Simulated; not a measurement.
# Ag4Lu, a composed functional: a self-consistent calculation at fixed positions

Program: an electronic-structure code (development build), plane waves with its own PAW datasets. The cell is strained, with displaced atoms. It was generated, and needn't be a real material.

## Input

Lengths are in Å, energies in eV and positions fractional. Keys for the starting density, mixing and convergence are left out.

```yaml
crystal:
  lattice:
    - [0.019063, -5.3e-05, 4.287321]
    - [3.448881, -3.44063, 2.158992]
    - [3.433542, 3.444353, -2.128415]
  atoms:
    - { symbol: Ag, position: [0.390445, 0.695365, 0.539485] }
    - { symbol: Ag, position: [0.29303, 0.396947, 0.855272] }
    - { symbol: Ag, position: [0.636453, 0.225295, 0.400521] }
    - { symbol: Ag, position: [0.856563, 0.595681, 0.235586] }
    - { symbol: Lu, position: [0.033361, 0.053167, 0.028082] }
kpoints:
  mp_grid: { grid: [3, 2, 2], shift: [0, 0, 0] }
magnetization:
  spin_polarized: false
scf:
  occupations: { method: fermi_dirac }
hamiltonian:
  pseudopotentials: { kind: paw }
  xc: { preset: r2scan0, exx: 0.297 }
basis:
  ecutwfc: 500
```

## Result

The hybrid ran on the mesh above. Its free energy and density were then corrected to a 5×4×4 mesh, by adding the change that an r2SCAN run showed between the two meshes.

- Free energy: -45150.5028 eV per cell, -9030.1006 eV per atom (its zero depends on the PAW datasets)
- Valence electrons: 101
- k-points at the start of the run: 8
- Spin: not polarised

Electrons near each atom are the smooth valence density's integral over a sphere (radii in Å: Ag 1.40, Lu 1.40). The spheres may overlap, only waves up to 11 Å⁻¹ are summed, and the values aren't ionic charges.

| Atom | Electrons |
|---|---|
| Ag 1 | 18.29 |
| Ag 2 | 18.16 |
| Ag 3 | 18.27 |
| Ag 4 | 18.24 |
| Lu 5 | 22.73 |

Long-wave Fourier components of the smooth valence density, as its integral over the cell times exp(-iG·r), in electrons:

| h k l | d, Å | Re | Im |
|---|---|---|---|
| 0 0 1 | 4.870 | 3.38 | -12.5 |
| 0 1 0 | 4.865 | -9.19 | -8.27 |
| 1 1 0 | 3.654 | 18.7 | 2.86 |
| 1 1 -1 | 3.639 | 0.19 | -7.79 |
| 1 0 0 | 3.639 | 3.05 | -4.73 |
| 1 0 -1 | 3.624 | 4.94 | 1.12 |
| 0 1 -1 | 3.442 | 9.86 | -9.15 |
| 0 1 1 | 3.441 | 14.1 | -14.8 |
| 1 1 1 | 2.510 | -11.5 | -0.12 |
| 1 2 0 | 2.509 | 40.8 | -15.6 |
| 1 0 1 | 2.506 | 50.0 | -18.2 |
| 1 2 -1 | 2.505 | 13.4 | -11.4 |
| 1 1 -2 | 2.497 | 57.2 | -4.72 |
| 1 -1 0 | 2.495 | 10.1 | 2.10 |

This state isn't known to be the ground state.
